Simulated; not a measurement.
# PLiS4Ag, a composed functional: a self-consistent calculation at fixed positions

Program: an electronic-structure code (development build), plane waves with its own PAW datasets. The cell is a known structure type with other elements put in, then strained and with its atoms displaced. It was generated, and needn't be a real material.

## Input

Lengths are in Å, energies in eV and positions fractional. Keys for the starting density, mixing and convergence are left out.

```yaml
crystal:
  lattice:
    - [0.027973, 5.830288, -0.021015]
    - [5.857805, 0.027973, -0.015071]
    - [2.954595, 2.945454, -4.584279]
  atoms:
    - { symbol: P, position: [0.752278, 0.240135, 0.48878] }
    - { symbol: Li, position: [0.493276, 0.484103, 0.996182] }
    - { symbol: S, position: [0.40597, 0.932281, 0.733346] }
    - { symbol: S, position: [0.05197, 0.13441, 0.286345] }
    - { symbol: S, position: [0.855247, 0.344741, 0.746954] }
    - { symbol: S, position: [0.645814, 0.572643, 0.282932] }
    - { symbol: Ag, position: [0.990001, 0.999456, 0.000451] }
kpoints:
  mp_grid: { grid: [4, 4, 4], shift: [0.5, 0.0, 0.5] }
magnetization:
  spin_polarized: false
scf:
  occupations: { method: fermi_dirac }
  lower_state_search: "off"
hamiltonian:
  pseudopotentials: { kind: paw }
  xc: { exchange: rpw86, correlation: pbe }
basis:
  ecutwfc: 420
```

## Result

- Free energy: -12278.8544 eV per cell, -1754.1221 eV per atom (its zero depends on the PAW datasets)
- Energy extrapolated to zero smearing: -12278.7793 eV per cell
- Valence electrons: 51
- k-points at the start of the run: 32
- Spin: not polarised

Electrons near each atom are the smooth valence density's integral over a sphere (radii in Å: P 1.39, Li 1.40, S 1.32, Ag 1.40). The spheres may overlap, only waves up to 11 Å⁻¹ are summed, and the values aren't ionic charges.

| Atom | Electrons |
|---|---|
| P 1 | 5.62 |
| Li 2 | 2.75 |
| S 3 | 5.51 |
| S 4 | 5.64 |
| S 5 | 5.36 |
| S 6 | 5.47 |
| Ag 7 | 18.30 |

Long-wave Fourier components of the smooth valence density, as its integral over the cell times exp(-iG·r), in electrons:

| h k l | d, Å | Re | Im |
|---|---|---|---|
| 0 1 1 | 4.942 | 13.6 | 5.70 |
| 1 0 1 | 4.930 | 14.8 | -4.97 |
| 0 1 0 | 4.919 | 14.4 | -6.59 |
| 1 0 0 | 4.898 | 14.2 | 7.25 |
| 0 0 1 | 4.566 | 12.4 | 0.01 |
| 1 1 1 | 4.152 | 13.9 | -0.08 |
| 1 -1 0 | 4.112 | 13.6 | 0.81 |
| 1 1 2 | 3.085 | 17.1 | 12.1 |
| 1 1 0 | 3.059 | 17.3 | -8.81 |
| 1 -1 1 | 3.058 | 16.0 | -9.38 |
| 1 -1 -1 | 3.054 | 15.1 | 10.3 |
| 0 2 1 | 2.929 | 6.73 | 1.03 |
| 2 0 1 | 2.915 | 6.70 | 1.37 |
| 0 1 2 | 2.707 | 10.4 | -0.42 |

This state isn't known to be the ground state.
